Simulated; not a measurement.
# Tl2Ca2, PBEsol: a self-consistent calculation at fixed positions

Program: an electronic-structure code (development build), plane waves with its own PAW datasets. The cell is a known structure type with other elements put in, at an estimated volume. It was generated, and needn't be a real material.

## Input

Lengths are in Å, energies in eV and positions fractional. Keys for the starting density, mixing and convergence are left out.

```yaml
crystal:
  lattice:
    - [0.0, 3.910145, 3.910145]
    - [3.910145, 0.0, 3.910145]
    - [3.910145, 3.910145, 0.0]
  atoms:
    - { symbol: Tl, position: [0.5, 0.5, 0.5] }
    - { symbol: Tl, position: [0.75, 0.75, 0.75] }
    - { symbol: Ca, position: [0.0, 0.0, 0.0] }
    - { symbol: Ca, position: [0.25, 0.25, 0.25] }
kpoints:
  mp_grid: { grid: [4, 4, 4], shift: [0.0, 0.0, 0.0] }
magnetization:
  spin_polarized: false
scf:
  occupations: { method: fermi_dirac }
  lower_state_search: "off"
hamiltonian:
  pseudopotentials: { kind: paw }
  xc: pbesol
basis:
  ecutwfc: 420
```

## Result

- Free energy: -26179.8236 eV per cell, -6544.9559 eV per atom (its zero depends on the PAW datasets)
- Energy extrapolated to zero smearing: -26179.8024 eV per cell
- Valence electrons: 46
- k-points at the start of the run: 8
- Spin: not polarised

Electrons near each atom are the smooth valence density's integral over a sphere (radii in Å: Tl 1.40, Ca 1.40). The spheres may overlap, only waves up to 11 Å⁻¹ are summed, and the values aren't ionic charges.

| Atom | Electrons |
|---|---|
| Tl 1 | 11.30 |
| Tl 2 | 11.30 |
| Ca 3 | 8.40 |
| Ca 4 | 8.40 |

Long-wave Fourier components of the smooth valence density, as its integral over the cell times exp(-iG·r), in electrons:

| h k l | d, Å | Re | Im |
|---|---|---|---|
| 0 1 0 | 4.515 | -2.38 | 2.38 |
| 1 0 0 | 4.515 | -2.38 | 2.38 |
| 0 0 1 | 4.515 | -2.38 | 2.38 |
| 1 1 1 | 4.515 | -2.38 | -2.38 |
| 0 1 -1 | 2.765 | 22.8 | 0.00 |
| 1 0 -1 | 2.765 | 22.8 | 0.00 |
| 1 -1 0 | 2.765 | 22.8 | 0.00 |
| 1 2 1 | 2.765 | 22.8 | 0.00 |
| 2 1 1 | 2.765 | 22.8 | 0.00 |
| 1 1 2 | 2.765 | 22.8 | 0.00 |
| 0 2 1 | 2.358 | -0.53 | -0.53 |
| 1 -1 1 | 2.358 | -0.53 | 0.53 |
| 1 -1 -1 | 2.358 | -0.53 | -0.53 |
| 2 0 1 | 2.358 | -0.53 | -0.53 |

This state isn't known to be the ground state.
